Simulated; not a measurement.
# NaScSe2, PBEsol: a self-consistent calculation at fixed positions

Program: an electronic-structure code (development build), plane waves with its own PAW datasets. The cell is a slab in vacuum. It was generated, and needn't be a real material.

## Input

Lengths are in Å, energies in eV and positions fractional. Keys for the starting density, mixing and convergence are left out.

```yaml
crystal:
  lattice:
    - [7.400749, 0.0, 0.0]
    - [-1.067318, 3.816439, 0.0]
    - [0.0, 0.0, 20.14958924]
  atoms:
    - { symbol: Na, position: [0.930811, 0.254248, 0.52535332] }
    - { symbol: Sc, position: [0.455255, 0.563421, 0.42184483] }
    - { symbol: Se, position: [0.623013, 0.724869, 0.57815517] }
    - { symbol: Se, position: [0.248773, 0.917133, 0.49184888] }
kpoints:
  mp_grid: { grid: [3, 5, 1], shift: [0.5, 0.5, 0.0] }
magnetization:
  spin_polarized: false
scf:
  occupations: { method: fermi_dirac }
  lower_state_search: "off"
hamiltonian:
  pseudopotentials: { kind: paw }
  xc: pbesol
efield:
  axis: 3
  dipole_correction: true
basis:
  ecutwfc: 420
```

## Result

- Free energy: -14435.1748 eV per cell, -3608.7937 eV per atom (its zero depends on the PAW datasets)
- Energy extrapolated to zero smearing: -14435.0836 eV per cell
- Valence electrons: 52
- k-points at the start of the run: 8
- Spin: not polarised

Electrons near each atom are the smooth valence density's integral over a sphere (radii in Å: Na 1.40, Sc 1.40, Se 1.40). The spheres may overlap, only waves up to 11 Å⁻¹ are summed, and the values aren't ionic charges.

| Atom | Electrons |
|---|---|
| Na 1 | 8.19 |
| Sc 2 | 9.21 |
| Se 3 | 14.64 |
| Se 4 | 14.84 |

Long-wave Fourier components of the smooth valence density, as its integral over the cell times exp(-iG·r), in electrons:

| h k l | d, Å | Re | Im |
|---|---|---|---|
| 0 0 1 | 20.150 | -48.1 | 3.08 |
| 0 0 2 | 10.075 | 37.8 | -5.53 |
| 1 0 0 | 7.127 | -12.2 | -3.71 |
| 1 0 1 | 6.719 | 2.42 | 4.94 |
| 1 0 -1 | 6.719 | 17.3 | 4.24 |
| 0 0 3 | 6.716 | -24.3 | 6.79 |
| 1 0 2 | 5.819 | 9.45 | -7.70 |
| 1 0 -2 | 5.819 | -16.6 | -6.15 |
| 0 0 4 | 5.037 | 11.4 | -6.56 |
| 1 0 3 | 4.888 | -20.0 | 11.3 |
| 1 0 -3 | 4.888 | 11.1 | 8.50 |
| 1 0 4 | 4.114 | 26.7 | -14.9 |
| 1 0 -4 | 4.114 | -3.28 | -10.3 |
| 0 0 5 | 4.030 | -1.90 | 5.10 |

This state isn't known to be the ground state.
